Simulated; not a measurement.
# Sr4Sn2Zn10, a composed functional: a self-consistent calculation at fixed positions

Program: an electronic-structure code (development build), plane waves with its own PAW datasets. The cell is a known structure type with other elements put in, at an estimated volume. It was generated, and needn't be a real material.

## Input

Lengths are in Å, energies in eV and positions fractional. Keys for the starting density, mixing and convergence are left out.

```yaml
crystal:
  lattice:
    - [4.552071, 0.0, 0.0]
    - [2.276035, -8.406482, 0.0]
    - [0.0, 0.0, -9.199737]
  atoms:
    - { symbol: Sr, position: [0.79454, 0.41092, 0.75] }
    - { symbol: Sr, position: [0.20546, 0.58908, 0.25] }
    - { symbol: Sr, position: [0.0, 0.0, 0.0] }
    - { symbol: Sr, position: [0.0, 0.0, 0.5] }
    - { symbol: Sn, position: [0.44396, 0.11208, 0.75] }
    - { symbol: Sn, position: [0.55604, 0.88792, 0.25] }
    - { symbol: Zn, position: [0.18546, 0.62908, 0.8919] }
    - { symbol: Zn, position: [0.81454, 0.37092, 0.3919] }
    - { symbol: Zn, position: [0.81454, 0.37092, 0.1081] }
    - { symbol: Zn, position: [0.18546, 0.62908, 0.6081] }
    - { symbol: Zn, position: [0.34409, 0.31182, 0.98378] }
    - { symbol: Zn, position: [0.65591, 0.68818, 0.48378] }
    - { symbol: Zn, position: [0.65591, 0.68818, 0.01622] }
    - { symbol: Zn, position: [0.34409, 0.31182, 0.51622] }
    - { symbol: Zn, position: [0.60342, 0.79316, 0.75] }
    - { symbol: Zn, position: [0.39658, 0.20684, 0.25] }
kpoints:
  mp_grid: { grid: [4, 2, 2], shift: [0.5, 0.5, 0.0] }
magnetization:
  spin_polarized: false
scf:
  occupations: { method: methfessel_paxton, width: 0.2101 }
  lower_state_search: "off"
hamiltonian:
  pseudopotentials: { kind: paw }
  xc: { exchange: { rpbe: 0.78, pbe: 0.22 }, correlation: pbe }
basis:
  ecutwfc: 420
```

## Result

- Free energy: -59496.8296 eV per cell, -3718.5519 eV per atom (its zero depends on the PAW datasets)
- Energy extrapolated to zero smearing: -59496.8190 eV per cell
- Valence electrons: 188
- k-points at the start of the run: 8
- Spin: not polarised

Electrons near each atom are the smooth valence density's integral over a sphere (radii in Å: Sr 1.40, Sn 1.40, Zn 1.40). The spheres may overlap, only waves up to 11 Å⁻¹ are summed, and the values aren't ionic charges.

| Atom | Electrons |
|---|---|
| Sr 1 | 8.12 |
| Sr 2 | 8.12 |
| Sr 3 | 8.04 |
| Sr 4 | 8.04 |
| Sn 5 | 12.38 |
| Sn 6 | 12.38 |
| Zn 7 | 11.26 |
| Zn 8 | 11.26 |
| Zn 9 | 11.26 |
| Zn 10 | 11.26 |
| Zn 11 | 11.30 |
| Zn 12 | 11.30 |
| Zn 13 | 11.30 |
| Zn 14 | 11.30 |
| Zn 15 | 11.19 |
| Zn 16 | 11.19 |

Long-wave Fourier components of the smooth valence density, as its integral over the cell times exp(-iG·r), in electrons:

| h k l | d, Å | Re | Im |
|---|---|---|---|
| 0 1 0 | 8.406 | -20.1 | 0.00 |
| 0 1 1 | 6.206 | -12.5 | 0.00 |
| 0 1 -1 | 6.206 | 12.5 | 0.00 |
| 0 0 2 | 4.600 | 6.14 | 0.00 |
| 1 0 0 | 4.394 | -25.5 | 0.00 |
| 1 1 0 | 4.394 | -25.5 | 0.00 |
| 0 2 0 | 4.203 | -25.2 | 0.00 |
| 0 1 2 | 4.035 | -17.8 | 0.00 |
| 0 1 -2 | 4.035 | -17.8 | 0.00 |
| 1 0 1 | 3.965 | 9.01 | 0.00 |
| 1 0 -1 | 3.965 | -9.01 | 0.00 |
| 1 1 1 | 3.965 | -9.00 | 0.00 |
| 1 1 -1 | 3.965 | 9.00 | 0.00 |
| 0 2 1 | 3.823 | 20.2 | 0.00 |

This state isn't known to be the ground state.
